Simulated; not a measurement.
# Gd2S2Te, PBE: a self-consistent calculation at fixed positions

Program: an electronic-structure code (development build), plane waves with its own PAW datasets. The cell is a known structure type with other elements put in, at an estimated volume. It was generated, and needn't be a real material.

## Input

Lengths are in Å, energies in eV and positions fractional. Keys for the starting density, mixing and convergence are left out.

```yaml
crystal:
  lattice:
    - [4.65415112, 0.0, 0.0]
    - [-2.32707606, 4.03061635, 0.0]
    - [0.0, 0.0, 7.76809042]
  atoms:
    - { symbol: Gd, position: [0.3333, 0.6667, 0.26589] }
    - { symbol: Gd, position: [0.6667, 0.3333, 0.73411] }
    - { symbol: S, position: [0.3333, 0.6667, 0.63633] }
    - { symbol: S, position: [0.6667, 0.3333, 0.36367] }
    - { symbol: Te, position: [0.0, 0.0, 0.0] }
kpoints:
  mp_grid: { grid: [5, 5, 3], shift: [0.0, 0.0, 0.0] }
magnetization:
  spin_polarized: true
scf:
  occupations: { method: fermi_dirac }
hamiltonian:
  pseudopotentials: { kind: paw }
  xc: pbe
basis:
  ecutwfc: 420
```

## Result

- Free energy: -27457.8953 eV per cell, -5491.5791 eV per atom (its zero depends on the PAW datasets)
- Energy extrapolated to zero smearing: -27457.8915 eV per cell
- Valence electrons: 64
- k-points at the start of the run: 38 (the crystal's symmetry wasn't imposed)
- Spin: collinear
- Total spin moment of the cell: about 0.0 μB

Electrons near each atom are the smooth valence density's integral over a sphere (radii in Å: Gd 1.40, S 1.32, Te 1.40). The spheres may overlap, only waves up to 11 Å⁻¹ are summed, and the values aren't ionic charges. The spin moments are the program's own, from other spheres that don't overlap.

| Atom | Electrons | Spin moment, μB |
|---|---|---|
| Gd 1 | 15.58 | 6.88 |
| Gd 2 | 15.58 | -6.88 |
| S 3 | 5.39 | 0.01 |
| S 4 | 5.39 | -0.01 |
| Te 5 | 14.16 | 0.00 |

Long-wave Fourier components of the smooth valence density, as its integral over the cell times exp(-iG·r), in electrons:

| h k l | d, Å | Re | Im |
|---|---|---|---|
| 0 0 1 | 7.768 | 4.36 | 0.00 |
| 0 1 0 | 4.031 | -4.99 | 0.00 |
| 1 -1 0 | 4.031 | -5.01 | 0.00 |
| 1 0 0 | 4.031 | -4.99 | 0.00 |
| 0 0 2 | 3.884 | -14.1 | 0.00 |
| 0 1 1 | 3.578 | 30.1 | 0.00 |
| 0 1 -1 | 3.578 | -1.48 | 0.00 |
| 1 -1 1 | 3.578 | 30.1 | 0.00 |
| 1 -1 -1 | 3.578 | -1.48 | 0.00 |
| 1 0 1 | 3.578 | -1.48 | 0.00 |
| 1 0 -1 | 3.578 | 30.1 | 0.00 |
| 0 1 2 | 2.797 | 19.3 | 0.00 |
| 0 1 -2 | 2.797 | 18.1 | 0.00 |
| 1 -1 2 | 2.797 | 19.4 | 0.00 |

This state isn't known to be the ground state.
